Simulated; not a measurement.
# Fe2Cl4, a composed functional: a self-consistent calculation at fixed positions

Program: an electronic-structure code (development build), plane waves with its own PAW datasets. The cell is a known structure type with other elements put in, then strained and with its atoms displaced. It was generated, and needn't be a real material.

## Input

Lengths are in Å, energies in eV and positions fractional. Keys for the starting density, mixing and convergence are left out.

```yaml
crystal:
  lattice:
    - [4.274314, 0.027103, -0.060372]
    - [0.056765, 8.830368, 0.004665]
    - [-0.052738, 0.001946, 3.654577]
  atoms:
    - { symbol: Fe, position: [0.253888, 0.130601, 0.715248], spin: 4.0 }
    - { symbol: Fe, position: [0.736098, 0.894319, 0.320436], spin: 4.0 }
    - { symbol: Cl, position: [0.202827, 0.345166, 0.269208], spin: 0.0 }
    - { symbol: Cl, position: [0.71426, 0.684911, 0.717971], spin: 0.0 }
    - { symbol: Cl, position: [0.225781, 0.968073, 0.244537], spin: 0.0 }
    - { symbol: Cl, position: [0.724853, 0.034238, 0.753189], spin: 0.0 }
kpoints:
  mp_grid: { grid: [4, 2, 5], shift: [0, 0, 0] }
magnetization:
  spin_polarized: true
scf:
  occupations: { method: fermi_dirac }
hamiltonian:
  pseudopotentials: { kind: paw }
  xc:
    exchange: hjs_pbesol
    correlation: pbesol
    exx: { coeff: 0.275, omega: 0.204 }
basis:
  ecutwfc: 420
```

## Result

- Free energy: -13188.7675 eV per cell, -2198.1279 eV per atom (its zero depends on the PAW datasets)
- Energy extrapolated to zero smearing: -13188.7675 eV per cell
- Valence electrons: 60
- k-points at the start of the run: 22
- Spin: collinear
- Total spin moment of the cell: about 8.0 μB

Electrons near each atom are the smooth valence density's integral over a sphere (radii in Å: Fe 1.40, Cl 1.28). The spheres may overlap, only waves up to 11 Å⁻¹ are summed, and the values aren't ionic charges. The spin moments are the program's own, from other spheres that don't overlap.

| Atom | Electrons | Spin moment, μB |
|---|---|---|
| Fe 1 | 15.43 | 3.42 |
| Fe 2 | 15.90 | 3.25 |
| Cl 3 | 6.15 | 0.11 |
| Cl 4 | 6.19 | 0.14 |
| Cl 5 | 6.58 | 0.15 |
| Cl 6 | 6.72 | 0.13 |

Long-wave Fourier components of the smooth valence density, as the integral over the cell of the density times exp(-iG·r), in electrons:

| h k l | d, Å | Re | Im |
|---|---|---|---|
| 0 1 0 | 8.830 | 28.4 | -1.23 |
| 0 2 0 | 4.415 | 6.08 | 0.57 |
| 1 0 0 | 4.273 | -1.17 | 0.07 |
| 1 1 0 | 3.865 | -24.5 | -0.24 |
| 1 -1 0 | 3.827 | 21.4 | 4.22 |
| 0 0 1 | 3.654 | -9.27 | 0.81 |
| 0 1 1 | 3.377 | 4.66 | -1.47 |
| 0 1 -1 | 3.374 | -14.8 | -1.75 |
| 1 2 0 | 3.090 | -14.1 | 3.69 |
| 1 -2 0 | 3.051 | 13.9 | 1.11 |
| 0 3 0 | 2.943 | -1.11 | 1.12 |
| 1 0 -1 | 2.817 | -7.53 | -0.61 |
| 0 2 1 | 2.817 | 27.6 | -6.15 |
| 0 2 -1 | 2.813 | -28.3 | 2.03 |

This state isn't known to be the ground state.
